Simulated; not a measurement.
# Sn2Y2Pd4, PBE +U with spin-orbit coupling: a self-consistent calculation at fixed positions

Program: an electronic-structure code (development build), plane waves with its own PAW datasets. The cell is a known structure type with other elements put in, at an estimated volume. It was generated, and needn't be a real material.

## Input

Lengths are in Å, energies in eV and positions fractional. Keys for the starting density, mixing and convergence are left out.

```yaml
crystal:
  lattice:
    - [2.282931, 3.954151, 0.0]
    - [-2.282931, 3.954151, 0.0]
    - [0.0, 0.0, 9.073866]
  atoms:
    - { symbol: Sn, position: [0.0, 0.0, 0.0] }
    - { symbol: Sn, position: [0.0, 0.0, 0.5] }
    - { symbol: "Y", position: [0.3333, 0.3334, 0.25] }
    - { symbol: "Y", position: [0.6666, 0.6667, 0.75] }
    - { symbol: Pd, position: [0.3333, 0.3334, 0.59], spin: 1, spin_axis: [0.0, 0.0, 1.0] }
    - { symbol: Pd, position: [0.6666, 0.6667, 0.09], spin: 1, spin_axis: [0.0, 0.0, 1.0] }
    - { symbol: Pd, position: [0.3333, 0.3334, 0.91], spin: 1, spin_axis: [0.0, 0.0, 1.0] }
    - { symbol: Pd, position: [0.6667, 0.6667, 0.41], spin: 1, spin_axis: [0.0, 0.0, 1.0] }
kpoints:
  mp_grid: { grid: [5, 5, 2], shift: [0.0, 0.0, 0.0] }
magnetization:
  noncollinear: true
  spin_orbit: true
scf:
  occupations: { method: fermi_dirac, width: 0.1176 }
hamiltonian:
  pseudopotentials: { kind: paw_fr }
  xc: pbe
  hubbard:
    projectors: all-electron-ortho-atomic
    sites: [{ species: Pd, l: d, u_eff: 3.15 }]
basis:
  ecutwfc: 420
```

## Result

- Free energy: -47654.8446 eV per cell, -5956.8556 eV per atom (its zero depends on the PAW datasets)
- Energy extrapolated to zero smearing: -47654.7782 eV per cell
- Valence electrons: 122
- k-points at the start of the run: 50
- Spin: spinor wavefunctions, with every site's spin moment under 0.01 μB

Electrons near each atom are the smooth valence density's integral over a sphere (radii in Å: Sn 1.40, Y 1.40, Pd 1.40). The spheres may overlap, only waves up to 11 Å⁻¹ are summed, and the values aren't ionic charges.

| Atom | Electrons |
|---|---|
| Sn 1 | 12.34 |
| Sn 2 | 12.34 |
| Y 3 | 8.79 |
| Y 4 | 8.79 |
| Pd 5 | 17.44 |
| Pd 6 | 17.44 |
| Pd 7 | 17.44 |
| Pd 8 | 17.44 |

Eigenvalues of the Hubbard occupation matrices (spin and orbital together):

- Pd 5 4d: 0.93 0.93 0.94 0.94 0.94 0.94 0.96 0.96 0.96 0.96
- Pd 6 4d: 0.93 0.93 0.94 0.94 0.94 0.94 0.96 0.96 0.96 0.96
- Pd 7 4d: 0.93 0.93 0.94 0.94 0.94 0.94 0.96 0.96 0.96 0.96
- Pd 8 4d: 0.93 0.93 0.94 0.94 0.94 0.94 0.96 0.96 0.96 0.96

Long-wave Fourier components of the smooth valence density, as the integral over the cell of the density times exp(-iG·r), in electrons:

| h k l | d, Å | Re | Im |
|---|---|---|---|
| 0 0 2 | 4.537 | 31.5 | 0.00 |
| 0 1 0 | 3.954 | -14.8 | 0.01 |
| 1 0 0 | 3.954 | -14.8 | -0.01 |
| 1 1 0 | 3.954 | -14.8 | 0.00 |
| 0 1 1 | 3.625 | 13.8 | 0.00 |
| 0 1 -1 | 3.625 | -13.8 | 0.00 |
| 1 0 1 | 3.625 | 13.8 | 0.00 |
| 1 0 -1 | 3.625 | -13.8 | 0.00 |
| 1 1 1 | 3.625 | -13.8 | 0.00 |
| 1 1 -1 | 3.625 | 13.8 | -0.01 |
| 0 1 2 | 2.981 | 11.4 | 0.00 |
| 0 1 -2 | 2.981 | 11.4 | 0.00 |
| 1 0 2 | 2.981 | 11.4 | 0.01 |
| 1 0 -2 | 2.981 | 11.4 | -0.01 |

This state isn't known to be the ground state.
